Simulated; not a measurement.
# PZn3, B3LYP: a self-consistent calculation at fixed positions

Program: an electronic-structure code (development build), plane waves with its own PAW datasets. The system is an isolated atom, molecule or cluster in a periodic box.

## Input

Lengths are in Å, energies in eV and positions fractional. Keys for the starting density, mixing and convergence are left out.

```yaml
crystal:
  lattice:
    - [15.391352, 0.0, 0.0]
    - [0.0, 15.391352, 0.0]
    - [0.0, 0.0, 15.391352]
  atoms:
    - { symbol: P, position: [0.5, 0.5, 0.5] }
    - { symbol: Zn, position: [0.5, 0.62365057, 0.590765272] }
    - { symbol: Zn, position: [0.5, 0.37634943, 0.590765272] }
    - { symbol: Zn, position: [0.37634943, 0.5, 0.590765272] }
kpoints:
  mp_grid: { grid: [1, 1, 1], shift: [0, 0, 0] }
magnetization:
  spin_polarized: true
scf:
  occupations: { method: fermi_dirac }
hamiltonian:
  pseudopotentials: { kind: paw }
  xc: b3lyp
basis:
  ecutwfc: 420
```

## Result

- Free energy: -10737.0902 eV per cell, -2684.2726 eV per atom (its zero depends on the PAW datasets)
- Energy extrapolated to zero smearing: -10737.0897 eV per cell
- Valence electrons: 41
- k-points at the start of the run: 1
- Spin: collinear
- Total spin moment of the cell: about 3.0 μB

Electrons near each atom are the smooth valence density's integral over a sphere (radii in Å: P 1.39, Zn 1.40). The spheres may overlap, only waves up to 11 Å⁻¹ are summed, and the values aren't ionic charges. The spin moments are the program's own, from other spheres that don't overlap.

| Atom | Electrons | Spin moment, μB |
|---|---|---|
| P 1 | 4.33 | 0.61 |
| Zn 2 | 11.00 | 0.15 |
| Zn 3 | 11.00 | 0.15 |
| Zn 4 | 11.06 | 0.14 |

Long-wave Fourier components of the smooth valence density, as its integral over the cell times exp(-iG·r), in electrons:

| h k l | d, Å | Re | Im |
|---|---|---|---|
| 0 0 1 | 15.391 | -34.5 | 19.0 |
| 0 1 0 | 15.391 | -33.4 | 0.00 |
| 1 0 0 | 15.391 | -36.8 | -8.26 |
| 0 1 1 | 10.883 | 28.3 | -15.1 |
| 0 1 -1 | 10.883 | 28.3 | 15.1 |
| 1 0 1 | 10.883 | 35.5 | -10.1 |
| 1 0 -1 | 10.883 | 26.7 | 23.7 |
| 1 1 0 | 10.883 | 29.4 | 8.11 |
| 1 -1 0 | 10.883 | 29.4 | 8.11 |
| 1 1 1 | 8.886 | -29.3 | 6.38 |
| 1 1 -1 | 8.886 | -20.6 | -19.8 |
| 1 -1 1 | 8.886 | -29.3 | 6.38 |
| 1 -1 -1 | 8.886 | -20.6 | -19.8 |
| 0 0 2 | 7.696 | 18.2 | -30.5 |

This state isn't known to be the ground state.
